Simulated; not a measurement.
# Ga3Ni3Ce3, a composed functional: a self-consistent calculation at fixed positions

Program: an electronic-structure code (development build), plane waves with its own PAW datasets. The cell is a known structure type with other elements put in, at an estimated volume. It was generated, and needn't be a real material.

## Input

Lengths are in Å, energies in eV and positions fractional. Keys for the starting density, mixing and convergence are left out.

```yaml
crystal:
  lattice:
    - [3.61623063, 6.26349177, 0.0]
    - [-3.61623063, 6.26349177, 0.0]
    - [0.0, 0.0, 4.37003228]
  atoms:
    - { symbol: Ga, position: [0.0, 0.0, 0.0] }
    - { symbol: Ga, position: [0.3333, 0.3334, 0.5] }
    - { symbol: Ga, position: [0.6667, 0.6666, 0.5] }
    - { symbol: Ni, position: [0.7572, 0.2428, 0.5] }
    - { symbol: Ni, position: [0.2428, 0.0, 0.5] }
    - { symbol: Ni, position: [0.0, 0.7572, 0.5] }
    - { symbol: Ce, position: [0.4224, 0.5776, 0.0] }
    - { symbol: Ce, position: [0.5776, 0.0, 0.0] }
    - { symbol: Ce, position: [0.0, 0.4224, 0.0] }
kpoints:
  mp_grid: { grid: [3, 3, 4], shift: [0.0, 0.0, 0.0] }
magnetization:
  spin_polarized: false
scf:
  occupations: { method: fermi_dirac, width: 0.0112 }
  lower_state_search: "off"
hamiltonian:
  pseudopotentials: { kind: paw }
  xc: { exchange: { slater: 0.48, rpw86: 0.52 }, correlation: lyp }
basis:
  ecutwfc: 420
```

## Result

- Free energy: -48110.9700 eV per cell, -5345.6633 eV per atom (its zero depends on the PAW datasets)
- Energy extrapolated to zero smearing: -48110.9641 eV per cell
- Valence electrons: 129
- k-points at the start of the run: 12
- Spin: not polarised

Electrons near each atom are the smooth valence density's integral over a sphere (radii in Å: Ga 1.40, Ni 1.38, Ce 1.40). The spheres may overlap, only waves up to 11 Å⁻¹ are summed, and the values aren't ionic charges.

| Atom | Electrons |
|---|---|
| Ga 1 | 11.97 |
| Ga 2 | 12.13 |
| Ga 3 | 12.13 |
| Ni 4 | 17.28 |
| Ni 5 | 17.28 |
| Ni 6 | 17.28 |
| Ce 7 | 9.30 |
| Ce 8 | 9.30 |
| Ce 9 | 9.30 |

Long-wave Fourier components of the smooth valence density, as its integral over the cell times exp(-iG·r), in electrons:

| h k l | d, Å | Re | Im |
|---|---|---|---|
| 0 1 0 | 6.263 | 11.1 | 0.00 |
| 1 1 0 | 6.263 | 11.1 | 0.00 |
| 1 0 0 | 6.263 | 11.1 | 0.00 |
| 0 0 1 | 4.370 | -35.8 | 0.00 |
| 1 2 0 | 3.616 | 9.56 | -17.7 |
| 1 -1 0 | 3.616 | 9.56 | -17.7 |
| 2 1 0 | 3.616 | 9.56 | 17.7 |
| 0 1 1 | 3.584 | -0.64 | 0.00 |
| 0 1 -1 | 3.584 | -0.64 | 0.00 |
| 1 0 1 | 3.584 | -0.65 | 0.00 |
| 1 0 -1 | 3.584 | -0.65 | 0.00 |
| 1 1 1 | 3.584 | -0.65 | 0.00 |
| 1 1 -1 | 3.584 | -0.65 | 0.00 |
| 0 2 0 | 3.132 | -3.59 | 0.00 |

This state isn't known to be the ground state.
